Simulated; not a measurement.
# Ti2C6, a composed functional: a self-consistent calculation at fixed positions

Program: an electronic-structure code (development build), plane waves with its own PAW datasets. The cell is a known structure type with other elements put in, at an estimated volume. It was generated, and needn't be a real material.

## Input

Lengths are in Å, energies in eV and positions fractional. Keys for the starting density, mixing and convergence are left out.

```yaml
crystal:
  lattice:
    - [4.648103, 0.0, 0.0]
    - [-2.324052, 4.025378, 0.0]
    - [0.0, 0.0, 3.707913]
  atoms:
    - { symbol: Ti, position: [0.3333, 0.6667, 0.25] }
    - { symbol: Ti, position: [0.6666, 0.3333, 0.75] }
    - { symbol: C, position: [0.833, 0.666, 0.25] }
    - { symbol: C, position: [0.167, 0.833, 0.75] }
    - { symbol: C, position: [0.334, 0.167, 0.25] }
    - { symbol: C, position: [0.167, 0.334, 0.75] }
    - { symbol: C, position: [0.833, 0.167, 0.25] }
    - { symbol: C, position: [0.666, 0.833, 0.75] }
kpoints:
  mp_grid: { grid: [5, 5, 5], shift: [0.0, 0.0, 0.5] }
magnetization:
  spin_polarized: false
scf:
  occupations: { method: fermi_dirac }
  lower_state_search: "off"
hamiltonian:
  pseudopotentials: { kind: paw }
  xc:
    exchange: { pbe: { weight: 1.0, kappa: 0.778, mu: 0.2146 } }
    correlation: pbe
basis:
  ecutwfc: 420
```

## Result

- Free energy: -6483.4793 eV per cell, -810.4349 eV per atom (its zero depends on the PAW datasets)
- Energy extrapolated to zero smearing: -6483.4223 eV per cell
- Valence electrons: 48
- k-points at the start of the run: 27
- Spin: not polarised

Electrons near each atom are the smooth valence density's integral over a sphere (radii in Å: Ti 1.40, C 1.06). The spheres may overlap, only waves up to 11 Å⁻¹ are summed, and the values aren't ionic charges.

| Atom | Electrons |
|---|---|
| Ti 1 | 11.48 |
| Ti 2 | 11.48 |
| C 3 | 3.45 |
| C 4 | 3.45 |
| C 5 | 3.45 |
| C 6 | 3.45 |
| C 7 | 3.45 |
| C 8 | 3.45 |

Long-wave Fourier components of the smooth valence density, as its integral over the cell times exp(-iG·r), in electrons:

| h k l | d, Å | Re | Im |
|---|---|---|---|
| 0 1 0 | 4.025 | -6.04 | 0.00 |
| 1 0 0 | 4.025 | -6.05 | 0.00 |
| 1 -1 0 | 4.025 | -6.05 | 0.00 |
| 0 1 1 | 2.727 | 8.15 | 0.00 |
| 0 1 -1 | 2.727 | -8.15 | 0.00 |
| 1 0 1 | 2.727 | -8.15 | 0.00 |
| 1 0 -1 | 2.727 | 8.15 | 0.00 |
| 1 -1 1 | 2.727 | 8.15 | 0.00 |
| 1 -1 -1 | 2.727 | -8.15 | 0.00 |
| 1 1 0 | 2.324 | 8.27 | 0.00 |
| 1 -2 0 | 2.324 | 8.27 | 0.00 |
| 2 -1 0 | 2.324 | 8.27 | 0.01 |
| 0 2 0 | 2.013 | -8.25 | 0.00 |
| 2 0 0 | 2.013 | -8.25 | 0.00 |

This state isn't known to be the ground state.
